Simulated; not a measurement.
# C8Sc6Rh2, a composed functional: a self-consistent calculation at fixed positions

Program: an electronic-structure code (development build), plane waves with its own PAW datasets. The cell is strained, with displaced atoms. It was generated, and needn't be a real material.

## Input

Lengths are in Å, energies in eV and positions fractional. Keys for the starting density, mixing and convergence are left out.

```yaml
crystal:
  lattice:
    - [5.484239, -0.002576, 0.004422]
    - [2.744938, -6.105259, 0.054428]
    - [1.514774, 0.045143, -5.33115]
  atoms:
    - { symbol: C, position: [0.289804, 0.261958, 0.922244] }
    - { symbol: C, position: [0.443872, 0.268885, 0.060038] }
    - { symbol: C, position: [0.694185, 0.744568, 0.082928] }
    - { symbol: C, position: [0.544171, 0.744031, 0.942821] }
    - { symbol: Sc, position: [0.295123, 0.378226, 0.508188] }
    - { symbol: Sc, position: [0.681477, 0.6202, 0.495014] }
    - { symbol: Sc, position: [0.746161, 0.01, 0.776933] }
    - { symbol: Sc, position: [0.253605, 0.997152, 0.233988] }
    - { symbol: C, position: [0.05563, 0.735609, 0.407856] }
    - { symbol: C, position: [0.192858, 0.752823, 0.578299] }
    - { symbol: C, position: [0.965078, 0.238292, 0.581278] }
    - { symbol: C, position: [0.791201, 0.258614, 0.413994] }
    - { symbol: Rh, position: [0.270902, 0.996482, 0.726217] }
    - { symbol: Rh, position: [0.723014, 0.990216, 0.27062] }
    - { symbol: Sc, position: [0.192039, 0.62259, 0.00827] }
    - { symbol: Sc, position: [0.814669, 0.391576, 0.992243] }
kpoints:
  mp_grid: { grid: [4, 3, 4], shift: [0.0, 0.0, 0.5] }
magnetization:
  spin_polarized: false
scf:
  occupations: { method: fermi_dirac }
  lower_state_search: "off"
hamiltonian:
  pseudopotentials: { kind: paw }
  xc: { exchange: { pbe: 0.18, slater: 0.82 }, correlation: pbesol }
basis:
  ecutwfc: 420
```

## Result

- Free energy: -26971.9181 eV per cell, -1685.7449 eV per atom (its zero depends on the PAW datasets)
- Energy extrapolated to zero smearing: -26971.8432 eV per cell
- Valence electrons: 132
- k-points at the start of the run: 24
- Spin: not polarised

Electrons near each atom are the smooth valence density's integral over a sphere (radii in Å: C 1.06, Sc 1.40, Rh 1.40). The spheres may overlap, only waves up to 11 Å⁻¹ are summed, and the values aren't ionic charges.

| Atom | Electrons |
|---|---|
| C 1 | 4.38 |
| C 2 | 4.35 |
| C 3 | 4.49 |
| C 4 | 4.44 |
| Sc 5 | 9.96 |
| Sc 6 | 9.93 |
| Sc 7 | 10.10 |
| Sc 8 | 10.17 |
| C 9 | 4.17 |
| C 10 | 4.16 |
| C 11 | 4.11 |
| C 12 | 4.01 |
| Rh 13 | 16.73 |
| Rh 14 | 16.66 |
| Sc 15 | 10.03 |
| Sc 16 | 9.99 |

Long-wave Fourier components of the smooth valence density, as its integral over the cell times exp(-iG·r), in electrons:

| h k l | d, Å | Re | Im |
|---|---|---|---|
| 0 1 0 | 6.103 | 20.1 | 1.41 |
| 0 0 1 | 5.332 | -1.03 | -0.49 |
| 1 1 0 | 4.853 | -5.14 | -1.26 |
| 1 0 0 | 4.834 | -4.04 | -1.30 |
| 1 0 1 | 4.150 | 12.7 | 1.73 |
| 1 1 1 | 4.125 | 12.9 | 2.50 |
| 0 1 -1 | 4.050 | -5.49 | 0.23 |
| 0 1 1 | 3.982 | 0.57 | 0.58 |
| 1 2 0 | 3.231 | -2.44 | 1.21 |
| 1 1 -1 | 3.219 | -11.4 | -0.75 |
| 1 -1 0 | 3.213 | -3.30 | 0.92 |
| 1 0 -1 | 3.196 | -12.8 | 0.35 |
| 0 2 0 | 3.052 | 17.8 | 1.26 |
| 1 -1 1 | 3.001 | -6.11 | -0.16 |

This state isn't known to be the ground state.
